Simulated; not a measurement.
# MnF3Cs, r2SCAN: a self-consistent calculation at fixed positions

Program: an electronic-structure code (development build), plane waves with its own PAW datasets. The cell is a known structure type with other elements put in, then strained and with its atoms displaced. It was generated, and needn't be a real material.

## Input

Lengths are in Å, energies in eV and positions fractional. Keys for the starting density, mixing and convergence are left out.

```yaml
crystal:
  lattice:
    - [4.450956, 0.035426, -0.039894]
    - [0.035426, 4.383608, 0.027121]
    - [-0.039894, 0.027121, 4.476238]
  atoms:
    - { symbol: Mn, position: [0.478424, 0.489704, 0.473319] }
    - { symbol: F, position: [0.991387, 0.478133, 0.498475] }
    - { symbol: F, position: [0.511384, 0.987265, 0.500341] }
    - { symbol: F, position: [0.498197, 0.491149, 0.980149] }
    - { symbol: Cs, position: [0.990951, 0.99389, 0.016811] }
kpoints:
  mp_grid: { grid: [4, 4, 4], shift: [0.0, 0.0, 0.0] }
magnetization:
  spin_polarized: false
scf:
  occupations: { method: fermi_dirac, width: 0.057 }
  lower_state_search: "off"
hamiltonian:
  pseudopotentials: { kind: paw }
  xc: r2scan
basis:
  ecutwfc: 500
```

## Result

- Free energy: -12020.7688 eV per cell, -2404.1538 eV per atom (its zero depends on the PAW datasets)
- Energy extrapolated to zero smearing: -12020.7175 eV per cell
- Valence electrons: 45
- k-points at the start of the run: 36
- Spin: not polarised

Electrons near each atom are the smooth valence density's integral over a sphere (radii in Å: Mn 1.40, F 0.96, Cs 1.40). The spheres may overlap, only waves up to 11 Å⁻¹ are summed, and the values aren't ionic charges.

| Atom | Electrons |
|---|---|
| Mn 1 | 13.83 |
| F 2 | 6.69 |
| F 3 | 6.69 |
| F 4 | 6.69 |
| Cs 5 | 6.70 |

Long-wave Fourier components of the smooth valence density, as its integral over the cell times exp(-iG·r), in electrons:

| h k l | d, Å | Re | Im |
|---|---|---|---|
| 0 0 1 | 4.475 | -13.2 | -1.85 |
| 1 0 0 | 4.450 | -13.2 | -0.63 |
| 0 1 0 | 4.383 | -13.2 | -1.30 |
| 1 0 -1 | 3.184 | 8.25 | 0.20 |
| 0 1 1 | 3.151 | 7.94 | 1.59 |
| 1 1 0 | 3.148 | 8.04 | 1.67 |
| 1 0 1 | 3.127 | 7.66 | 1.46 |
| 0 1 -1 | 3.112 | 7.97 | 0.02 |
| 1 -1 0 | 3.098 | 8.08 | 1.88 |
| 1 1 -1 | 2.580 | 7.59 | 0.77 |
| 1 -1 -1 | 2.573 | 7.57 | -0.90 |
| 1 1 1 | 2.570 | 8.12 | -1.43 |
| 1 -1 1 | 2.522 | 7.65 | -3.10 |
| 0 0 2 | 2.238 | 22.3 | 3.70 |

This state isn't known to be the ground state.
